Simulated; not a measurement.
# Th4C4, r2SCAN: a self-consistent calculation at fixed positions

Program: an electronic-structure code (development build), plane waves with its own PAW datasets. The cell is strained, with displaced atoms. It was generated, and needn't be a real material.

## Input

Lengths are in Å, energies in eV and positions fractional. Keys for the starting density, mixing and convergence are left out.

```yaml
crystal:
  lattice:
    - [-2.916894, -0.035975, 3.057375]
    - [2.785571, -5.774294, 2.998002]
    - [2.888346, 5.805119, 2.956877]
  atoms:
    - { symbol: Th, position: [0.039784, 0.05639, 0.006569] }
    - { symbol: Th, position: [0.009323, 0.484628, 0.510079] }
    - { symbol: Th, position: [0.536023, 0.024159, 0.468185] }
    - { symbol: Th, position: [0.435708, 0.46856, 0.981114] }
    - { symbol: C, position: [0.011371, 0.234001, 0.766009] }
    - { symbol: C, position: [0.994473, 0.758446, 0.260329] }
    - { symbol: C, position: [0.530387, 0.279812, 0.293634] }
    - { symbol: C, position: [0.480168, 0.734221, 0.740145] }
kpoints:
  mp_grid: { grid: [4, 3, 3], shift: [0.0, 0.5, 0.5] }
magnetization:
  spin_polarized: false
scf:
  occupations: { method: methfessel_paxton, width: 0.0351 }
  lower_state_search: "off"
hamiltonian:
  pseudopotentials: { kind: paw }
  xc: r2scan
basis:
  ecutwfc: 500
```

## Result

- Free energy: -53982.4372 eV per cell, -6747.8046 eV per atom (its zero depends on the PAW datasets)
- Energy extrapolated to zero smearing: -53982.4373 eV per cell
- Valence electrons: 64
- k-points at the start of the run: 19
- Spin: not polarised

Electrons near each atom are the smooth valence density's integral over a sphere (radii in Å: Th 1.40, C 1.06). The spheres may overlap, only waves up to 11 Å⁻¹ are summed, and the values aren't ionic charges.

| Atom | Electrons |
|---|---|
| Th 1 | 8.40 |
| Th 2 | 8.36 |
| Th 3 | 8.38 |
| Th 4 | 8.36 |
| C 5 | 3.57 |
| C 6 | 3.33 |
| C 7 | 3.55 |
| C 8 | 3.30 |

Long-wave Fourier components of the smooth valence density, as the integral over the cell of the density times exp(-iG·r), in electrons:

| h k l | d, Å | Re | Im |
|---|---|---|---|
| 0 0 1 | 6.726 | -1.01 | -0.43 |
| 0 1 0 | 6.675 | -0.95 | -7.11 |
| 0 1 -1 | 5.789 | 0.08 | 0.67 |
| 1 0 0 | 4.220 | 0.57 | -2.94 |
| 0 1 1 | 4.108 | 0.22 | -3.86 |
| 1 1 0 | 3.649 | 0.40 | 1.62 |
| 1 0 1 | 3.622 | 2.92 | -3.85 |
| 1 0 -1 | 3.529 | -0.49 | -4.73 |
| 0 1 -2 | 3.504 | -2.62 | -5.07 |
| 1 -1 0 | 3.491 | 0.63 | 2.67 |
| 0 2 -1 | 3.482 | -2.18 | -0.74 |
| 1 1 -1 | 3.439 | 5.90 | -3.21 |
| 1 -1 1 | 3.382 | 7.48 | 2.66 |
| 0 0 2 | 3.363 | 7.53 | 4.11 |

This state isn't known to be the ground state.
